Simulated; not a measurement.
# Co5Y, a composed functional: a self-consistent calculation at fixed positions

Program: an electronic-structure code (development build), plane waves with its own PAW datasets. The cell is strained, with displaced atoms. It was generated, and needn't be a real material.

## Input

Lengths are in Å, energies in eV and positions fractional. Keys for the starting density, mixing and convergence are left out.

```yaml
crystal:
  lattice:
    - [5.080265, 0.000658, -0.00048]
    - [-2.539563, 4.404451, -0.000693]
    - [-0.000386, -0.000867, 4.090556]
  atoms:
    - { symbol: Co, position: [0.367999, 0.680586, 0.925676] }
    - { symbol: Co, position: [0.664272, 0.40655, 0.009571] }
    - { symbol: "Y", position: [0.979221, 0.059715, 0.006589] }
    - { symbol: Co, position: [0.494688, 0.016098, 0.470186] }
    - { symbol: Co, position: [0.516002, 0.460061, 0.462108] }
    - { symbol: Co, position: [0.95584, 0.471345, 0.462949] }
kpoints:
  mp_grid: { grid: [4, 4, 5], shift: [0.0, 0.5, 0.5] }
magnetization:
  spin_polarized: false
scf:
  occupations: { method: methfessel_paxton, width: 0.1287 }
  lower_state_search: "off"
hamiltonian:
  pseudopotentials: { kind: paw }
  xc:
    exchange: { pbe: { weight: 1.0, kappa: 1.004, mu: 0.1418 } }
    correlation: lda
basis:
  ecutwfc: 420
```

## Result

- Free energy: -29470.9589 eV per cell, -4911.8265 eV per atom (its zero depends on the PAW datasets)
- Energy extrapolated to zero smearing: -29470.9582 eV per cell
- Valence electrons: 96
- k-points at the start of the run: 40
- Spin: not polarised

Electrons near each atom are the smooth valence density's integral over a sphere (radii in Å: Co 1.39, Y 1.40). The spheres may overlap, only waves up to 11 Å⁻¹ are summed, and the values aren't ionic charges.

| Atom | Electrons |
|---|---|
| Co 1 | 16.63 |
| Co 2 | 17.08 |
| Y 3 | 8.91 |
| Co 4 | 16.74 |
| Co 5 | 17.16 |
| Co 6 | 16.83 |

Long-wave Fourier components of the smooth valence density, as its integral over the cell times exp(-iG·r), in electrons:

| h k l | d, Å | Re | Im |
|---|---|---|---|
| 0 1 0 | 4.405 | -25.5 | -5.35 |
| 1 0 0 | 4.401 | -25.1 | 7.77 |
| 1 -1 0 | 4.400 | -15.2 | -5.89 |
| 0 0 1 | 4.091 | -7.75 | -4.07 |
| 0 1 -1 | 2.998 | 8.40 | 6.40 |
| 1 0 -1 | 2.997 | -2.04 | 0.15 |
| 0 1 1 | 2.997 | -5.98 | 9.29 |
| 1 -1 1 | 2.996 | 5.11 | 7.59 |
| 1 -1 -1 | 2.996 | 20.2 | 7.37 |
| 1 0 1 | 2.996 | 9.78 | -2.19 |
| 1 1 0 | 2.543 | 14.8 | -12.0 |
| 1 -2 0 | 2.542 | 11.7 | 14.9 |
| 2 -1 0 | 2.540 | 14.5 | 6.70 |
| 0 2 0 | 2.202 | 28.6 | 5.82 |

This state isn't known to be the ground state.
